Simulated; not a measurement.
# CCl4, a composed functional: a self-consistent calculation at fixed positions

Program: an electronic-structure code (development build), plane waves with its own PAW datasets. The system is an isolated atom, molecule or cluster in a periodic box.

## Input

Lengths are in Å, energies in eV and positions fractional. Keys for the starting density, mixing and convergence are left out.

```yaml
crystal:
  lattice:
    - [11.549672, 0.0, 0.0]
    - [0.0, 11.578817, 0.0]
    - [0.0, 0.0, 11.1937]
  atoms:
    - { symbol: C, position: [0.495498216, 0.504488537, 0.503636649] }
    - { symbol: Cl, position: [0.55157222, 0.389643678, 0.594091802] }
    - { symbol: Cl, position: [0.390626915, 0.447822374, 0.403049292] }
    - { symbol: Cl, position: [0.429605045, 0.610356322, 0.596950708] }
    - { symbol: Cl, position: [0.609373085, 0.572842528, 0.421504191] }
kpoints:
  mp_grid: { grid: [1, 1, 1], shift: [0, 0, 0] }
magnetization:
  spin_polarized: false
scf:
  occupations: { method: fermi_dirac }
hamiltonian:
  pseudopotentials: { kind: paw }
  xc:
    exchange: pbe
    correlation: pbe
    exx: [{ coeff: 0.207, omega: 1.045 }, { coeff: 0.097 }]
basis:
  ecutwfc: 420
```

## Result

- Free energy: -4571.4906 eV per cell, -914.2981 eV per atom (its zero depends on the PAW datasets)
- Valence electrons: 32
- k-points at the start of the run: 1
- Spin: not polarised

Electrons near each atom are the smooth valence density's integral over a sphere (radii in Å: C 1.06, Cl 1.28). The spheres may overlap, only waves up to 11 Å⁻¹ are summed, and the values aren't ionic charges.

| Atom | Electrons |
|---|---|
| C 1 | 4.10 |
| Cl 2 | 6.31 |
| Cl 3 | 6.33 |
| Cl 4 | 6.33 |
| Cl 5 | 6.32 |

Long-wave Fourier components of the smooth valence density, as its integral over the cell times exp(-iG·r), in electrons:

| h k l | d, Å | Re | Im |
|---|---|---|---|
| 0 1 0 | 11.579 | -26.3 | 0.91 |
| 1 0 0 | 11.550 | -26.4 | -0.83 |
| 0 0 1 | 11.194 | -26.1 | 0.65 |
| 1 1 0 | 8.177 | 21.7 | 0.31 |
| 1 -1 0 | 8.177 | 21.7 | 1.35 |
| 0 1 1 | 8.048 | 21.6 | -0.35 |
| 0 1 -1 | 8.048 | 21.4 | -1.35 |
| 1 0 1 | 8.038 | 21.6 | -1.14 |
| 1 0 -1 | 8.038 | 21.5 | 1.96 |
| 1 1 1 | 6.603 | -17.7 | 3.52 |
| 1 1 -1 | 6.603 | -17.6 | -3.40 |
| 1 -1 1 | 6.603 | -17.6 | -3.57 |
| 1 -1 -1 | 6.603 | -18.2 | 1.66 |
| 0 2 0 | 5.789 | 13.5 | -1.24 |

This state isn't known to be the ground state.
